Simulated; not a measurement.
# Se6B2K2, PBE: a self-consistent calculation at fixed positions

Program: an electronic-structure code (development build), plane waves with its own PAW datasets. The cell is a known structure type with other elements put in, then strained and with its atoms displaced. It was generated, and needn't be a real material.

## Input

Lengths are in Å, energies in eV and positions fractional. Keys for the starting density, mixing and convergence are left out.

```yaml
crystal:
  lattice:
    - [-2.920314, 0.160908, 6.627187]
    - [6.462441, -0.174726, 0.060204]
    - [1.599503, 6.13417, 3.419272]
  atoms:
    - { symbol: Se, position: [0.07485, 0.094974, 0.869069] }
    - { symbol: Se, position: [0.958972, 0.460672, 0.131394] }
    - { symbol: B, position: [0.721219, 0.807378, 0.043685] }
    - { symbol: B, position: [0.76962, 0.344737, 0.950419] }
    - { symbol: Se, position: [0.51681, 0.968005, 0.102339] }
    - { symbol: Se, position: [0.61203, 0.55817, 0.90478] }
    - { symbol: Se, position: [0.699626, 0.583737, 0.322031] }
    - { symbol: Se, position: [0.039979, 0.422984, 0.66392] }
    - { symbol: K, position: [0.116673, 0.090227, 0.344924] }
    - { symbol: K, position: [0.440057, 0.920978, 0.666924] }
kpoints:
  mp_grid: { grid: [3, 4, 3], shift: [0.5, 0.0, 0.0] }
magnetization:
  spin_polarized: false
scf:
  occupations: { method: fermi_dirac }
  lower_state_search: "off"
hamiltonian:
  pseudopotentials: { kind: paw }
  xc: pbe
basis:
  ecutwfc: 420
```

## Result

- Free energy: -36206.8325 eV per cell, -3620.6833 eV per atom (its zero depends on the PAW datasets)
- Energy extrapolated to zero smearing: -36206.8319 eV per cell
- Valence electrons: 120
- k-points at the start of the run: 19
- Spin: not polarised

Electrons near each atom are the smooth valence density's integral over a sphere (radii in Å: Se 1.40, B 1.15, K 1.40). The spheres may overlap, only waves up to 11 Å⁻¹ are summed, and the values aren't ionic charges.

| Atom | Electrons |
|---|---|
| Se 1 | 14.99 |
| Se 2 | 14.99 |
| B 3 | 2.79 |
| B 4 | 2.74 |
| Se 5 | 15.15 |
| Se 6 | 15.11 |
| Se 7 | 15.03 |
| Se 8 | 15.04 |
| K 9 | 7.80 |
| K 10 | 7.81 |

Long-wave Fourier components of the smooth valence density, as its integral over the cell times exp(-iG·r), in electrons:

| h k l | d, Å | Re | Im |
|---|---|---|---|
| 0 0 1 | 6.133 | 26.1 | -0.80 |
| 1 0 1 | 5.910 | 9.18 | 18.6 |
| 1 0 0 | 5.787 | 9.22 | 14.9 |
| 1 -1 0 | 5.675 | -0.30 | 1.07 |
| 0 1 0 | 5.429 | -14.0 | -3.14 |
| 0 1 1 | 5.259 | 12.5 | 2.64 |
| 1 -1 1 | 4.296 | -12.3 | 4.85 |
| 1 -1 -1 | 4.046 | 12.8 | -4.40 |
| 1 1 1 | 3.755 | -0.08 | 1.47 |
| 1 0 2 | 3.523 | -18.0 | 0.51 |
| 2 -1 1 | 3.467 | -11.2 | -9.51 |
| 1 0 -1 | 3.445 | -19.9 | 1.79 |
| 0 1 -1 | 3.432 | -4.13 | -2.75 |
| 2 -1 0 | 3.373 | 11.1 | 15.7 |

This state isn't known to be the ground state.
